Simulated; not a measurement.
# Hg2P2O10Li2Lu2Br2, PBE: a self-consistent calculation at fixed positions

Program: an electronic-structure code (development build), plane waves with its own PAW datasets. The cell is a stack of two films. It was generated, and needn't be a real material.

## Input

Lengths are in Å, energies in eV and positions fractional. Keys for the starting density, mixing and convergence are left out.

```yaml
crystal:
  lattice:
    - [4.165767, 0.006245, 0.011531]
    - [0.012255, 8.176096, 0.010322]
    - [0.024252, 0.011061, 8.931417]
  atoms:
    - { symbol: Hg, position: [0.259768, 0.217439, 0.054643] }
    - { symbol: Hg, position: [0.748961, 0.899699, 0.328122] }
    - { symbol: P, position: [0.757072, 0.316022, 0.336433] }
    - { symbol: P, position: [0.259261, 0.802036, 0.051938] }
    - { symbol: O, position: [0.581939, 0.206225, 0.443354] }
    - { symbol: O, position: [0.073349, 0.925771, 0.513986] }
    - { symbol: O, position: [0.961923, 0.209797, 0.224197] }
    - { symbol: O, position: [0.433688, 0.932206, 0.150526] }
    - { symbol: O, position: [0.941058, 0.442783, 0.451934] }
    - { symbol: O, position: [0.059724, 0.703035, 0.151877] }
    - { symbol: O, position: [0.573031, 0.434193, 0.22511] }
    - { symbol: O, position: [0.463468, 0.695289, 0.512394] }
    - { symbol: Li, position: [0.770408, 0.567495, 0.056768] }
    - { symbol: Li, position: [0.268181, 0.565922, 0.335985] }
    - { symbol: Lu, position: [0.247383, 0.042945, 0.702314] }
    - { symbol: Lu, position: [0.733288, 0.291206, 0.888293] }
    - { symbol: Br, position: [0.725181, 0.837746, 0.898787] }
    - { symbol: Br, position: [0.219389, 0.498138, 0.700957] }
    - { symbol: O, position: [0.729826, 0.170166, 0.691839] }
    - { symbol: O, position: [0.259261, 0.172653, 0.889514] }
kpoints:
  mp_grid: { grid: [4, 3, 2], shift: [0.5, 0.5, 0.5] }
magnetization:
  spin_polarized: false
scf:
  occupations: { method: fermi_dirac }
  lower_state_search: "off"
hamiltonian:
  pseudopotentials: { kind: paw }
  xc: pbe
basis:
  ecutwfc: 420
```

## Result

- Free energy: -70243.9074 eV per cell, -3512.1954 eV per atom (its zero depends on the PAW datasets)
- Energy extrapolated to zero smearing: -70243.7622 eV per cell
- Valence electrons: 180
- k-points at the start of the run: 12
- Spin: not polarised

Electrons near each atom are the smooth valence density's integral over a sphere (radii in Å: Hg 1.40, P 1.39, O 0.95, Li 1.40, Lu 1.40, Br 1.40). The spheres may overlap, only waves up to 11 Å⁻¹ are summed, and the values aren't ionic charges.

| Atom | Electrons |
|---|---|
| Hg 1 | 20.38 |
| Hg 2 | 18.48 |
| P 3 | 9.07 |
| P 4 | 7.42 |
| O 5 | 5.85 |
| O 6 | 5.51 |
| O 7 | 5.91 |
| O 8 | 5.86 |
| O 9 | 5.69 |
| O 10 | 5.96 |
| O 11 | 5.84 |
| O 12 | 5.26 |
| Li 13 | 3.23 |
| Li 14 | 3.31 |
| Lu 15 | 23.10 |
| Lu 16 | 23.28 |
| Br 17 | 6.22 |
| Br 18 | 5.92 |
| O 19 | 5.65 |
| O 20 | 6.53 |

Long-wave Fourier components of the smooth valence density, as its integral over the cell times exp(-iG·r), in electrons:

| h k l | d, Å | Re | Im |
|---|---|---|---|
| 0 0 1 | 8.931 | 13.9 | 1.75 |
| 0 1 0 | 8.176 | 31.5 | -38.2 |
| 0 1 1 | 6.038 | 16.9 | -16.2 |
| 0 1 -1 | 6.023 | -28.8 | -35.3 |
| 0 0 2 | 4.466 | -8.56 | 8.16 |
| 1 0 0 | 4.166 | -3.20 | 0.49 |
| 0 2 0 | 4.088 | -17.2 | 7.63 |
| 0 1 2 | 3.923 | -4.92 | -10.3 |
| 0 1 -2 | 3.915 | -25.5 | 6.52 |
| 1 0 1 | 3.783 | 13.0 | -5.85 |
| 1 0 -1 | 3.767 | -18.9 | -3.34 |
| 0 2 1 | 3.721 | -15.7 | 4.42 |
| 1 1 0 | 3.716 | 0.25 | -13.2 |
| 0 2 -1 | 3.714 | -55.6 | -7.34 |

This state isn't known to be the ground state.
